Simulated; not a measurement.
# Br2O4Sc2La2Co2As2, r2SCAN: a self-consistent calculation at fixed positions

Program: an electronic-structure code (development build), plane waves with its own PAW datasets. The cell is a stack of two films. It was generated, and needn't be a real material.

## Input

Lengths are in Å, energies in eV and positions fractional. Keys for the starting density, mixing and convergence are left out.

```yaml
crystal:
  lattice:
    - [4.060164, 0.002365, 0.008198]
    - [0.00537, 9.201074, 0.000398]
    - [0.016375, 0.00035, 8.119277]
  atoms:
    - { symbol: Br, position: [0.173922, 0.645226, 0.201246] }
    - { symbol: Br, position: [0.66163, 0.296444, 0.239763] }
    - { symbol: O, position: [0.66654, 0.965503, 0.06472] }
    - { symbol: O, position: [0.164163, 0.947699, 0.317043] }
    - { symbol: Sc, position: [0.154756, 0.912352, 0.056307] }
    - { symbol: Sc, position: [0.63194, 0.004947, 0.362146] }
    - { symbol: La, position: [0.72514, 0.1214, 0.862424] }
    - { symbol: La, position: [0.206885, 0.815016, 0.591765] }
    - { symbol: Co, position: [0.710074, 0.453503, 0.610801] }
    - { symbol: Co, position: [0.292262, 0.46729, 0.826428] }
    - { symbol: As, position: [0.714026, 0.588509, 0.851954] }
    - { symbol: As, position: [0.260637, 0.306779, 0.599738] }
    - { symbol: O, position: [0.712438, 0.969735, 0.598084] }
    - { symbol: O, position: [0.281602, 0.97688, 0.823909] }
kpoints:
  mp_grid: { grid: [5, 2, 3], shift: [0.0, 0.5, 0.5] }
magnetization:
  spin_polarized: false
scf:
  occupations: { method: cold, width: 0.2079 }
  lower_state_search: "off"
hamiltonian:
  pseudopotentials: { kind: paw }
  xc: r2scan
basis:
  ecutwfc: 500
```

## Result

- Free energy: -44677.9691 eV per cell, -3191.2835 eV per atom (its zero depends on the PAW datasets)
- Energy extrapolated to zero smearing: -44677.9633 eV per cell
- Valence electrons: 146
- k-points at the start of the run: 15
- Spin: not polarised

Electrons near each atom are the smooth valence density's integral over a sphere (radii in Å: Br 1.40, O 0.95, Sc 1.40, La 1.40, Co 1.39, As 1.40). The spheres may overlap, only waves up to 11 Å⁻¹ are summed, and the values aren't ionic charges.

| Atom | Electrons |
|---|---|
| Br 1 | 6.06 |
| Br 2 | 6.03 |
| O 3 | 5.79 |
| O 4 | 5.74 |
| Sc 5 | 9.86 |
| Sc 6 | 9.79 |
| La 7 | 8.28 |
| La 8 | 8.12 |
| Co 9 | 16.58 |
| Co 10 | 16.85 |
| As 11 | 14.36 |
| As 12 | 14.13 |
| O 13 | 5.72 |
| O 14 | 5.75 |

Long-wave Fourier components of the smooth valence density, as its integral over the cell times exp(-iG·r), in electrons:

| h k l | d, Å | Re | Im |
|---|---|---|---|
| 0 1 0 | 9.201 | -2.49 | -2.80 |
| 0 0 1 | 8.119 | -3.69 | 34.2 |
| 0 1 1 | 6.088 | 12.3 | -20.2 |
| 0 1 -1 | 6.088 | -5.16 | 44.5 |
| 0 2 0 | 4.601 | 43.8 | 23.1 |
| 1 0 0 | 4.060 | -13.5 | -0.94 |
| 0 0 2 | 4.060 | -8.97 | -3.09 |
| 0 2 1 | 4.003 | 7.16 | -2.39 |
| 0 2 -1 | 4.003 | 11.7 | -33.4 |
| 1 1 0 | 3.716 | 7.92 | 6.84 |
| 0 1 2 | 3.714 | 7.52 | 4.63 |
| 0 1 -2 | 3.714 | 18.2 | -0.24 |
| 1 -1 0 | 3.713 | 2.53 | -10.6 |
| 1 0 1 | 3.637 | 3.83 | -11.2 |

This state isn't known to be the ground state.
